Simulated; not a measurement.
# F6PtMn, r2SCAN +U: a self-consistent calculation at fixed positions

Program: an electronic-structure code (development build), plane waves with its own PAW datasets. The cell matches entry 1536610 of the Crystallography Open Database, at 0.981 times its volume per atom.

## Input

Lengths are in Å, energies in eV and positions fractional. Keys for the starting density, mixing and convergence are left out.

```yaml
crystal:
  lattice:
    - [2.52851065, 1.45983985, 4.71259742]
    - [-2.52851065, 1.45983985, 4.71259742]
    - [0.0, -2.91966976, 4.71259742]
  atoms:
    - { symbol: F, position: [0.239, 0.649, 0.872] }
    - { symbol: F, position: [0.872, 0.239, 0.649] }
    - { symbol: F, position: [0.649, 0.872, 0.239] }
    - { symbol: F, position: [0.761, 0.351, 0.128] }
    - { symbol: F, position: [0.128, 0.761, 0.351] }
    - { symbol: F, position: [0.351, 0.128, 0.761] }
    - { symbol: Pt, position: [0.0, 0.0, 0.0] }
    - { symbol: Mn, position: [0.5, 0.5, 0.5] }
kpoints:
  mp_grid: { grid: [4, 4, 4], shift: [0.5, 0.5, 0.5] }
magnetization:
  spin_polarized: true
scf:
  occupations: { method: fermi_dirac }
hamiltonian:
  pseudopotentials: { kind: paw }
  xc: r2scan
  hubbard:
    projectors: all-electron-ortho-atomic
    sites: [{ species: Mn, l: d, u_eff: 4.77 }]
basis:
  ecutwfc: 500
```

## Result

- Free energy: -21297.6110 eV per cell, -2662.2014 eV per atom (its zero depends on the PAW datasets)
- Energy extrapolated to zero smearing: -21297.6110 eV per cell
- Valence electrons: 75
- k-points at the start of the run: 12
- Spin: collinear
- Total spin moment of the cell: about 5.0 μB

Electrons near each atom are the smooth valence density's integral over a sphere (radii in Å: F 0.96, Pt 1.40, Mn 1.40). The spheres may overlap, only waves up to 11 Å⁻¹ are summed, and the values aren't ionic charges. The spin moments are the program's own, from other spheres that don't overlap.

| Atom | Electrons | Spin moment, μB |
|---|---|---|
| F 1 | 6.81 | 0.02 |
| F 2 | 6.81 | 0.02 |
| F 3 | 6.81 | 0.02 |
| F 4 | 6.81 | 0.02 |
| F 5 | 6.81 | 0.02 |
| F 6 | 6.81 | 0.02 |
| Pt 7 | 18.08 | 0.06 |
| Mn 8 | 14.33 | 4.19 |

Eigenvalues of the Hubbard occupation matrices (spin up; spin down):

- Mn 8 3d: 0.97 0.97 1.00 1.00 1.00; 0.02 0.02 0.02 0.06 0.06

Long-wave Fourier components of the smooth valence density, as its integral over the cell times exp(-iG·r), in electrons:

| h k l | d, Å | Re | Im |
|---|---|---|---|
| 1 1 1 | 4.713 | 4.06 | 0.00 |
| 0 0 1 | 4.183 | 3.44 | 0.00 |
| 0 1 0 | 4.183 | 3.44 | 0.00 |
| 1 0 0 | 4.183 | 3.44 | 0.00 |
| 0 1 1 | 3.723 | 30.1 | 0.00 |
| 1 0 1 | 3.723 | 30.1 | 0.00 |
| 1 1 0 | 3.723 | 30.1 | 0.00 |
| 1 1 2 | 2.751 | 14.1 | 0.00 |
| 1 2 1 | 2.751 | 14.1 | 0.00 |
| 2 1 1 | 2.751 | 14.1 | 0.00 |
| 1 -1 0 | 2.529 | 4.96 | 0.00 |
| 0 1 -1 | 2.529 | 4.96 | 0.00 |
| 1 0 -1 | 2.529 | 4.96 | 0.00 |
| 2 1 2 | 2.376 | -1.53 | 0.00 |

This state isn't known to be the ground state.
